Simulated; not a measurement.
# Ca3SnO, LDA: a self-consistent calculation at fixed positions

Program: an electronic-structure code (development build), plane waves with its own PAW datasets. The cell is strained, with displaced atoms. It was generated, and needn't be a real material.

## Input

Lengths are in Å, energies in eV and positions fractional. Keys for the starting density, mixing and convergence are left out.

```yaml
crystal:
  lattice:
    - [4.865472, -0.096862, 0.02123]
    - [-0.096862, 4.941575, 0.141632]
    - [0.02123, 0.141632, 4.743989]
  atoms:
    - { symbol: Ca, position: [0.0174, 0.523658, 0.514644] }
    - { symbol: Ca, position: [0.486797, 0.032698, 0.545864] }
    - { symbol: Ca, position: [0.516971, 0.535389, 0.020226] }
    - { symbol: Sn, position: [0.967953, 0.98371, 0.963143] }
    - { symbol: O, position: [0.394552, 0.500572, 0.496232] }
kpoints:
  mp_grid: { grid: [4, 4, 4], shift: [0.0, 0.0, 0.5] }
magnetization:
  spin_polarized: false
scf:
  occupations: { method: gaussian, width: 0.0393 }
  lower_state_search: "off"
hamiltonian:
  pseudopotentials: { kind: paw }
  xc: lda
basis:
  ecutwfc: 420
```

## Result

- Free energy: -11757.5206 eV per cell, -2351.5041 eV per atom (its zero depends on the PAW datasets)
- Energy extrapolated to zero smearing: -11757.5206 eV per cell
- Valence electrons: 50
- k-points at the start of the run: 32
- Spin: not polarised

Electrons near each atom are the smooth valence density's integral over a sphere (radii in Å: Ca 1.40, Sn 1.40, O 0.95). The spheres may overlap, only waves up to 11 Å⁻¹ are summed, and the values aren't ionic charges.

| Atom | Electrons |
|---|---|
| Ca 1 | 9.07 |
| Ca 2 | 8.53 |
| Ca 3 | 8.54 |
| Sn 4 | 12.40 |
| O 5 | 5.70 |

Long-wave Fourier components of the smooth valence density, as its integral over the cell times exp(-iG·r), in electrons:

| h k l | d, Å | Re | Im |
|---|---|---|---|
| 0 1 0 | 4.932 | -1.75 | 2.47 |
| 1 0 0 | 4.862 | -0.76 | -1.79 |
| 0 0 1 | 4.738 | -1.86 | 4.33 |
| 1 -1 0 | 3.534 | 7.08 | 2.71 |
| 0 1 1 | 3.522 | 8.49 | 6.84 |
| 1 0 1 | 3.411 | 5.90 | 8.40 |
| 1 1 0 | 3.396 | 6.13 | 6.11 |
| 1 0 -1 | 3.376 | 6.29 | 4.85 |
| 0 1 -1 | 3.321 | 7.66 | -1.55 |
| 1 -1 -1 | 2.881 | 19.4 | 1.27 |
| 1 1 1 | 2.825 | 17.9 | -5.17 |
| 1 -1 1 | 2.787 | 19.6 | -0.64 |
| 1 1 -1 | 2.700 | 19.0 | -3.02 |
| 0 2 0 | 2.466 | 23.5 | -3.94 |

This state isn't known to be the ground state.
